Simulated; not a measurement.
# Ge4Zr2Be4, a composed functional: a self-consistent calculation at fixed positions

Program: an electronic-structure code (development build), plane waves with its own PAW datasets. The cell is a known structure type with other elements put in, at an estimated volume, with no exact symmetry. It was generated, and needn't be a real material.

## Input

Lengths are in Å, energies in eV and positions fractional. Keys for the starting density, mixing and convergence are left out.

```yaml
crystal:
  lattice:
    - [3.93113994, -0.00521584, 0.00578808]
    - [-0.00521584, 3.91138523, 0.00734656]
    - [0.0142821, 0.01812855, 9.71348952]
  atoms:
    - { symbol: Ge, position: [0.276382, 0.254817, 0.370499] }
    - { symbol: Ge, position: [0.765816, 0.704751, 0.665539] }
    - { symbol: Zr, position: [0.27165, 0.223148, 0.730948] }
    - { symbol: Zr, position: [0.775014, 0.732152, 0.256968] }
    - { symbol: Be, position: [0.263731, 0.297889, 0.070543] }
    - { symbol: Be, position: [0.731934, 0.715984, 0.885859] }
    - { symbol: Ge, position: [0.760975, 0.270371, 0.984415] }
    - { symbol: Ge, position: [0.202819, 0.761112, 0.984247] }
    - { symbol: Be, position: [0.759412, 0.245656, 0.503624] }
    - { symbol: Be, position: [0.210187, 0.790273, 0.512992] }
kpoints:
  mp_grid: { grid: [5, 5, 2], shift: [0.5, 0.0, 0.0] }
magnetization:
  spin_polarized: false
scf:
  occupations: { method: methfessel_paxton, width: 0.024 }
  lower_state_search: "off"
hamiltonian:
  pseudopotentials: { kind: paw }
  xc: { exchange: { pbe: 0.83, rpw86: 0.17 }, correlation: vwn5 }
basis:
  ecutwfc: 420
```

## Result

- Free energy: -26197.6989 eV per cell, -2619.7699 eV per atom (its zero depends on the PAW datasets)
- Energy extrapolated to zero smearing: -26197.6989 eV per cell
- Valence electrons: 88
- k-points at the start of the run: 26
- Spin: not polarised

Electrons near each atom are the smooth valence density's integral over a sphere (radii in Å: Ge 1.40, Zr 1.40, Be 1.31). The spheres may overlap, only waves up to 11 Å⁻¹ are summed, and the values aren't ionic charges.

| Atom | Electrons |
|---|---|
| Ge 1 | 13.17 |
| Ge 2 | 13.34 |
| Zr 3 | 10.02 |
| Zr 4 | 9.86 |
| Be 5 | 2.55 |
| Be 6 | 2.77 |
| Ge 7 | 13.52 |
| Ge 8 | 13.53 |
| Be 9 | 1.91 |
| Be 10 | 1.93 |

Long-wave Fourier components of the smooth valence density, as its integral over the cell times exp(-iG·r), in electrons:

| h k l | d, Å | Re | Im |
|---|---|---|---|
| 0 0 1 | 9.713 | 8.27 | 4.99 |
| 0 0 2 | 4.857 | 3.03 | 4.87 |
| 1 0 0 | 3.931 | 3.55 | 0.56 |
| 0 1 0 | 3.911 | -3.94 | -0.32 |
| 1 0 1 | 3.648 | 0.38 | 3.13 |
| 1 0 -1 | 3.640 | 7.95 | 2.25 |
| 0 1 1 | 3.633 | -3.30 | 2.30 |
| 0 1 -1 | 3.623 | 3.96 | 3.06 |
| 0 0 3 | 3.238 | 39.0 | 0.03 |
| 1 0 2 | 3.060 | 18.0 | -5.82 |
| 0 1 2 | 3.052 | 15.4 | -2.89 |
| 1 0 -2 | 3.051 | -11.8 | -2.72 |
| 0 1 -2 | 3.041 | -14.4 | -6.19 |
| 1 -1 0 | 2.776 | 10.3 | -12.0 |

This state isn't known to be the ground state.
